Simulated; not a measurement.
# Se8Y4K2Cu2, PBEsol: a self-consistent calculation at fixed positions

Program: an electronic-structure code (development build), plane waves with its own PAW datasets. The cell is a known structure type with other elements put in, at an estimated volume. It was generated, and needn't be a real material.

## Input

Lengths are in Å, energies in eV and positions fractional. Keys for the starting density, mixing and convergence are left out.

```yaml
crystal:
  lattice:
    - [4.041239, 0.0, 0.0]
    - [2.02062, -6.830948, 0.0]
    - [0.0, 0.0, -13.992566]
  atoms:
    - { symbol: Se, position: [0.26425, 0.4715, 0.38935] }
    - { symbol: Se, position: [0.73575, 0.5285, 0.88935] }
    - { symbol: Se, position: [0.73575, 0.5285, 0.61065] }
    - { symbol: Se, position: [0.26425, 0.4715, 0.11065] }
    - { symbol: "Y", position: [0.36578, 0.26844, 0.93685] }
    - { symbol: "Y", position: [0.63422, 0.73156, 0.43685] }
    - { symbol: "Y", position: [0.63422, 0.73156, 0.06315] }
    - { symbol: "Y", position: [0.36578, 0.26844, 0.56315] }
    - { symbol: Se, position: [0.0, 0.0, 0.0] }
    - { symbol: Se, position: [0.0, 0.0, 0.5] }
    - { symbol: K, position: [0.11015, 0.7797, 0.75] }
    - { symbol: K, position: [0.88985, 0.2203, 0.25] }
    - { symbol: Se, position: [0.43252, 0.13496, 0.75] }
    - { symbol: Se, position: [0.56748, 0.86504, 0.25] }
    - { symbol: Cu, position: [0.83744, 0.32512, 0.75] }
    - { symbol: Cu, position: [0.16256, 0.67488, 0.25] }
kpoints:
  mp_grid: { grid: [5, 3, 2], shift: [0.5, 0.5, 0.5] }
magnetization:
  spin_polarized: false
scf:
  occupations: { method: fermi_dirac, width: 0.0148 }
  lower_state_search: "off"
hamiltonian:
  pseudopotentials: { kind: paw }
  xc: pbesol
basis:
  ecutwfc: 420
```

## Result

- Free energy: -74807.9416 eV per cell, -4675.4964 eV per atom (its zero depends on the PAW datasets)
- Energy extrapolated to zero smearing: -74807.9416 eV per cell
- Valence electrons: 228
- k-points at the start of the run: 8
- Spin: not polarised

Electrons near each atom are the smooth valence density's integral over a sphere (radii in Å: Se 1.40, Y 1.40, K 1.40, Cu 1.40). The spheres may overlap, only waves up to 11 Å⁻¹ are summed, and the values aren't ionic charges.

| Atom | Electrons |
|---|---|
| Se 1 | 15.23 |
| Se 2 | 15.23 |
| Se 3 | 15.23 |
| Se 4 | 15.23 |
| Y 5 | 8.89 |
| Y 6 | 8.89 |
| Y 7 | 8.89 |
| Y 8 | 8.89 |
| Se 9 | 15.13 |
| Se 10 | 15.13 |
| K 11 | 7.89 |
| K 12 | 7.89 |
| Se 13 | 15.23 |
| Se 14 | 15.23 |
| Cu 15 | 18.76 |
| Cu 16 | 18.76 |

Long-wave Fourier components of the smooth valence density, as its integral over the cell times exp(-iG·r), in electrons:

| h k l | d, Å | Re | Im |
|---|---|---|---|
| 0 0 2 | 6.996 | -15.1 | 0.00 |
| 0 1 0 | 6.831 | -26.7 | 0.00 |
| 0 1 1 | 6.138 | 45.3 | 0.00 |
| 0 1 -1 | 6.138 | -45.3 | 0.00 |
| 0 1 2 | 4.888 | 9.84 | 0.00 |
| 0 1 -2 | 4.888 | 9.84 | 0.00 |
| 1 0 0 | 3.875 | 6.22 | 0.00 |
| 1 1 0 | 3.875 | 6.22 | 0.00 |
| 0 1 3 | 3.852 | -18.6 | 0.00 |
| 0 1 -3 | 3.852 | 18.6 | 0.00 |
| 1 0 1 | 3.735 | -33.3 | 0.00 |
| 1 0 -1 | 3.735 | 33.3 | 0.00 |
| 1 1 1 | 3.735 | 33.3 | 0.00 |
| 1 1 -1 | 3.735 | -33.3 | 0.00 |

This state isn't known to be the ground state.
